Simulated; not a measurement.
# B2O6V2, PBE: a self-consistent calculation at fixed positions

Program: an electronic-structure code (development build), plane waves with its own PAW datasets. The cell is strained, with displaced atoms. It was generated, and needn't be a real material.

## Input

Lengths are in Å, energies in eV and positions fractional. Keys for the starting density, mixing and convergence are left out.

```yaml
crystal:
  lattice:
    - [2.363601, 4.017335, 0.079177]
    - [-2.339254, 4.003278, 0.006699]
    - [0.067537, -2.621786, 4.855409]
  atoms:
    - { symbol: B, position: [0.277902, 0.246553, 0.752575] }
    - { symbol: B, position: [0.773823, 0.741477, 0.271028] }
    - { symbol: O, position: [0.945532, 0.303214, 0.779119] }
    - { symbol: O, position: [0.53268, 0.967232, 0.749439] }
    - { symbol: O, position: [0.282206, 0.527998, 0.715183] }
    - { symbol: O, position: [0.035433, 0.783641, 0.271131] }
    - { symbol: O, position: [0.44063, 0.052146, 0.280899] }
    - { symbol: O, position: [0.765796, 0.443674, 0.258638] }
    - { symbol: V, position: [0.978318, 0.025256, 0.997081] }
    - { symbol: V, position: [0.501844, 0.48545, 0.498501] }
kpoints:
  mp_grid: { grid: [5, 5, 4], shift: [0.0, 0.5, 0.5] }
magnetization:
  spin_polarized: false
scf:
  occupations: { method: fermi_dirac }
  lower_state_search: "off"
hamiltonian:
  pseudopotentials: { kind: paw }
  xc: pbe
basis:
  ecutwfc: 420
```

## Result

- Free energy: -9546.4658 eV per cell, -954.6466 eV per atom (its zero depends on the PAW datasets)
- Energy extrapolated to zero smearing: -9546.2511 eV per cell
- Valence electrons: 68
- k-points at the start of the run: 50
- Spin: not polarised

Electrons near each atom are the smooth valence density's integral over a sphere (radii in Å: B 1.15, O 0.95, V 1.40). The spheres may overlap, only waves up to 11 Å⁻¹ are summed, and the values aren't ionic charges.

| Atom | Electrons |
|---|---|
| B 1 | 5.31 |
| B 2 | 5.07 |
| O 3 | 5.80 |
| O 4 | 6.00 |
| O 5 | 5.93 |
| O 6 | 5.92 |
| O 7 | 5.79 |
| O 8 | 5.93 |
| V 9 | 12.42 |
| V 10 | 13.02 |

Long-wave Fourier components of the smooth valence density, as the integral over the cell of the density times exp(-iG·r), in electrons:

| h k l | d, Å | Re | Im |
|---|---|---|---|
| 0 0 1 | 4.881 | -2.49 | 0.03 |
| 1 0 0 | 3.955 | -0.61 | 1.27 |
| 0 1 0 | 3.884 | -0.65 | -3.73 |
| 1 1 -1 | 3.847 | 0.67 | -1.73 |
| 0 1 -1 | 3.565 | 11.0 | 0.02 |
| 1 1 0 | 3.549 | 10.7 | 0.01 |
| 1 0 -1 | 3.499 | 12.4 | 4.72 |
| 1 0 1 | 2.772 | 22.2 | 0.31 |
| 0 1 1 | 2.693 | 20.6 | -3.49 |
| 1 1 -2 | 2.676 | 18.2 | 2.55 |
| 0 0 2 | 2.441 | -9.52 | 3.20 |
| 0 1 -2 | 2.390 | -0.81 | -3.33 |
| 1 1 1 | 2.389 | 0.12 | -3.61 |
| 1 -1 0 | 2.351 | 4.51 | -0.42 |

This state isn't known to be the ground state.
